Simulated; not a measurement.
# O6HfNa2H6, a composed functional: a self-consistent calculation at fixed positions

Program: an electronic-structure code (development build), plane waves with its own PAW datasets. The cell is strained, with displaced atoms. It was generated, and needn't be a real material.

## Input

Lengths are in Å, energies in eV and positions fractional. Keys for the starting density, mixing and convergence are left out.

```yaml
crystal:
  lattice:
    - [3.154931, 1.915984, 4.659829]
    - [-2.73955, 1.856609, 4.418331]
    - [0.15627, -3.439491, 4.417212]
  atoms:
    - { symbol: O, position: [0.592201, 0.862068, 0.291225] }
    - { symbol: O, position: [0.309896, 0.576848, 0.857131] }
    - { symbol: O, position: [0.8711, 0.285583, 0.58937] }
    - { symbol: O, position: [0.410164, 0.143772, 0.703129] }
    - { symbol: O, position: [0.707103, 0.409048, 0.139601] }
    - { symbol: O, position: [0.136847, 0.70909, 0.415102] }
    - { symbol: Hf, position: [0.500128, 0.496791, 0.499521] }
    - { symbol: Na, position: [0.834262, 0.839336, 0.831814] }
    - { symbol: Na, position: [0.166189, 0.174675, 0.165615] }
    - { symbol: H, position: [0.635818, 0.947522, 0.370881] }
    - { symbol: H, position: [0.369759, 0.63545, 0.945447] }
    - { symbol: H, position: [0.93662, 0.374522, 0.63524] }
    - { symbol: H, position: [0.360582, 0.062833, 0.623085] }
    - { symbol: H, position: [0.630151, 0.360879, 0.059516] }
    - { symbol: H, position: [0.060186, 0.631205, 0.353322] }
kpoints:
  mp_grid: { grid: [4, 4, 4], shift: [0.5, 0.0, 0.5] }
magnetization:
  spin_polarized: false
scf:
  occupations: { method: fermi_dirac }
  lower_state_search: "off"
hamiltonian:
  pseudopotentials: { kind: paw }
  xc:
    exchange: { pbe: { weight: 1.0, kappa: 0.964, mu: 0.2772 } }
    correlation: { pbe: { weight: 1.0, beta: 0.0602 } }
total_charge: -1
basis:
  ecutwfc: 420
```

## Result

- Free energy: -22332.9540 eV per cell, -1488.8636 eV per atom (its zero depends on the PAW datasets)
- Energy extrapolated to zero smearing: -22332.9082 eV per cell
- Valence electrons: 87
- k-points at the start of the run: 32
- Spin: not polarised

Electrons near each atom are the smooth valence density's integral over a sphere (radii in Å: O 0.95, Hf 1.40, Na 1.40, H 0.66). The spheres may overlap, only waves up to 11 Å⁻¹ are summed, and the values aren't ionic charges.

| Atom | Electrons |
|---|---|
| O 1 | 5.96 |
| O 2 | 6.01 |
| O 3 | 5.97 |
| O 4 | 5.98 |
| O 5 | 6.00 |
| O 6 | 5.91 |
| Hf 7 | 24.85 |
| Na 8 | 8.43 |
| Na 9 | 8.43 |
| H 10 | 1.16 |
| H 11 | 1.17 |
| H 12 | 1.23 |
| H 13 | 1.13 |
| H 14 | 1.16 |
| H 15 | 1.04 |

Long-wave Fourier components of the smooth valence density, as its integral over the cell times exp(-iG·r), in electrons:

| h k l | d, Å | Re | Im |
|---|---|---|---|
| 1 0 0 | 4.998 | -19.9 | 0.10 |
| 0 0 1 | 4.871 | -20.0 | 0.06 |
| 0 1 0 | 4.700 | -19.5 | -1.40 |
| 1 1 1 | 4.483 | -33.6 | 0.18 |
| 1 1 0 | 4.270 | 16.7 | 0.91 |
| 1 0 1 | 4.169 | 16.2 | 0.23 |
| 0 1 1 | 3.928 | 15.8 | 0.25 |
| 1 0 -1 | 3.060 | 16.7 | 0.43 |
| 0 1 -1 | 3.015 | 16.8 | -0.17 |
| 2 1 1 | 2.952 | 7.10 | 0.63 |
| 1 -1 0 | 2.939 | 18.3 | 0.67 |
| 1 1 2 | 2.785 | 6.89 | 0.67 |
| 1 2 1 | 2.747 | 7.06 | 1.12 |
| 1 1 -1 | 2.633 | -3.75 | -0.96 |

This state isn't known to be the ground state.
